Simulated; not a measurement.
# Te2Rh, r2SCAN +U: a self-consistent calculation at fixed positions

Program: an electronic-structure code (development build), plane waves with its own PAW datasets. The cell is a known structure type with other elements put in, then strained and with its atoms displaced. It was generated, and needn't be a real material.

## Input

Lengths are in Å, energies in eV and positions fractional. Keys for the starting density, mixing and convergence are left out.

```yaml
crystal:
  lattice:
    - [2.038883, 3.38042, 0.116379]
    - [-1.987185, 3.350572, 0.058557]
    - [0.074985, 0.130979, 4.925151]
  atoms:
    - { symbol: Te, position: [0.304725, 0.356072, 0.217259] }
    - { symbol: Te, position: [0.702237, 0.658219, 0.789695] }
    - { symbol: Rh, position: [0.985459, 0.969704, 0.039247] }
kpoints:
  mp_grid: { grid: [5, 5, 4], shift: [0.0, 0.5, 0.0] }
magnetization:
  spin_polarized: false
scf:
  occupations: { method: gaussian, width: 0.0256 }
  lower_state_search: "off"
hamiltonian:
  pseudopotentials: { kind: paw }
  xc: r2scan
  hubbard:
    projectors: all-electron-ortho-atomic
    sites: [{ species: Rh, l: d, u_eff: 3.43 }]
basis:
  ecutwfc: 500
```

## Result

- Free energy: -20402.6923 eV per cell, -6800.8974 eV per atom (its zero depends on the PAW datasets)
- Energy extrapolated to zero smearing: -20402.6920 eV per cell
- Valence electrons: 49
- k-points at the start of the run: 51
- Spin: not polarised

Electrons near each atom are the smooth valence density's integral over a sphere (radii in Å: Te 1.40, Rh 1.40). The spheres may overlap, only waves up to 11 Å⁻¹ are summed, and the values aren't ionic charges.

| Atom | Electrons |
|---|---|
| Te 1 | 14.45 |
| Te 2 | 14.27 |
| Rh 3 | 17.09 |

Eigenvalues of the Hubbard occupation matrices (for one spin):

- Rh 3 4d: 0.71 0.74 0.95 0.95 0.96

Long-wave Fourier components of the smooth valence density, as the integral over the cell of the density times exp(-iG·r), in electrons:

| h k l | d, Å | Re | Im |
|---|---|---|---|
| 0 0 1 | 4.919 | 19.5 | -3.60 |
| 1 0 0 | 3.474 | 5.41 | 1.25 |
| 0 1 0 | 3.432 | -0.31 | 2.83 |
| 1 1 0 | 3.362 | -0.64 | 4.08 |
| 1 0 1 | 2.910 | -7.71 | -0.83 |
| 1 1 1 | 2.845 | 22.0 | -0.62 |
| 0 1 1 | 2.817 | -6.07 | 0.55 |
| 0 1 -1 | 2.812 | 20.9 | 4.10 |
| 1 0 -1 | 2.771 | 24.4 | 3.36 |
| 1 1 -1 | 2.710 | -7.23 | 5.69 |
| 0 0 2 | 2.459 | -6.03 | -3.60 |
| 1 0 2 | 2.058 | 4.76 | -2.60 |
| 1 1 2 | 2.036 | 17.5 | -2.60 |
| 1 -1 0 | 2.012 | 18.2 | -0.43 |

This state isn't known to be the ground state.
